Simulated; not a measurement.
# Ba2B2O6Mg, r2SCAN: a self-consistent calculation at fixed positions

Program: an electronic-structure code (development build), plane waves with its own PAW datasets. The cell is strained, with displaced atoms. It was generated, and needn't be a real material.

## Input

Lengths are in Å, energies in eV and positions fractional. Keys for the starting density, mixing and convergence are left out.

```yaml
crystal:
  lattice:
    - [2.544886, 4.514577, 0.023338]
    - [-2.730253, 4.621599, -0.007454]
    - [0.093525, -3.035941, 5.637063]
  atoms:
    - { symbol: Ba, position: [0.22156, 0.234267, 0.679309] }
    - { symbol: Ba, position: [0.784621, 0.769072, 0.330555] }
    - { symbol: B, position: [0.41064, 0.407769, 0.226777] }
    - { symbol: B, position: [0.590364, 0.580328, 0.772817] }
    - { symbol: O, position: [0.260022, 0.705553, 0.236038] }
    - { symbol: O, position: [0.256434, 0.266761, 0.232449] }
    - { symbol: O, position: [0.698636, 0.265331, 0.23241] }
    - { symbol: O, position: [0.730626, 0.293023, 0.774645] }
    - { symbol: O, position: [0.292366, 0.741521, 0.775156] }
    - { symbol: O, position: [0.73558, 0.740327, 0.771885] }
    - { symbol: Mg, position: [0.999209, 0.003666, 0.002647] }
kpoints:
  mp_grid: { grid: [4, 4, 3], shift: [0.0, 0.0, 0.5] }
magnetization:
  spin_polarized: false
scf:
  occupations: { method: cold, width: 0.0296 }
  lower_state_search: "off"
hamiltonian:
  pseudopotentials: { kind: paw }
  xc: r2scan
basis:
  ecutwfc: 500
```

## Result

- Free energy: -17596.9514 eV per cell, -1599.7229 eV per atom (its zero depends on the PAW datasets)
- Energy extrapolated to zero smearing: -17596.9514 eV per cell
- Valence electrons: 72
- k-points at the start of the run: 26
- Spin: not polarised

Electrons near each atom are the smooth valence density's integral over a sphere (radii in Å: Ba 1.40, B 1.15, O 0.95, Mg 1.40). The spheres may overlap, only waves up to 11 Å⁻¹ are summed, and the values aren't ionic charges.

| Atom | Electrons |
|---|---|
| Ba 1 | 7.42 |
| Ba 2 | 7.42 |
| B 3 | 5.92 |
| B 4 | 5.62 |
| O 5 | 5.93 |
| O 6 | 5.93 |
| O 7 | 6.01 |
| O 8 | 5.96 |
| O 9 | 5.95 |
| O 10 | 5.90 |
| Mg 11 | 9.36 |

Long-wave Fourier components of the smooth valence density, as the integral over the cell of the density times exp(-iG·r), in electrons:

| h k l | d, Å | Re | Im |
|---|---|---|---|
| 0 0 1 | 5.642 | 7.19 | -0.06 |
| 0 1 0 | 4.472 | 1.65 | -0.26 |
| 1 1 -1 | 4.404 | 2.60 | -0.21 |
| 1 0 0 | 4.350 | 2.50 | -0.15 |
| 0 1 -1 | 4.088 | 9.56 | -0.68 |
| 1 1 0 | 4.024 | 9.57 | 0.60 |
| 1 0 -1 | 3.945 | 9.45 | 0.53 |
| 0 1 1 | 3.116 | 1.67 | -0.10 |
| 1 1 -2 | 3.098 | 1.36 | -0.96 |
| 1 0 1 | 3.097 | 1.14 | -0.38 |
| 0 0 2 | 2.821 | -24.4 | 1.20 |
| 0 1 -2 | 2.747 | 19.1 | 0.50 |
| 1 1 1 | 2.724 | 18.5 | -0.47 |
| 1 0 -2 | 2.687 | 18.0 | 0.85 |

This state isn't known to be the ground state.
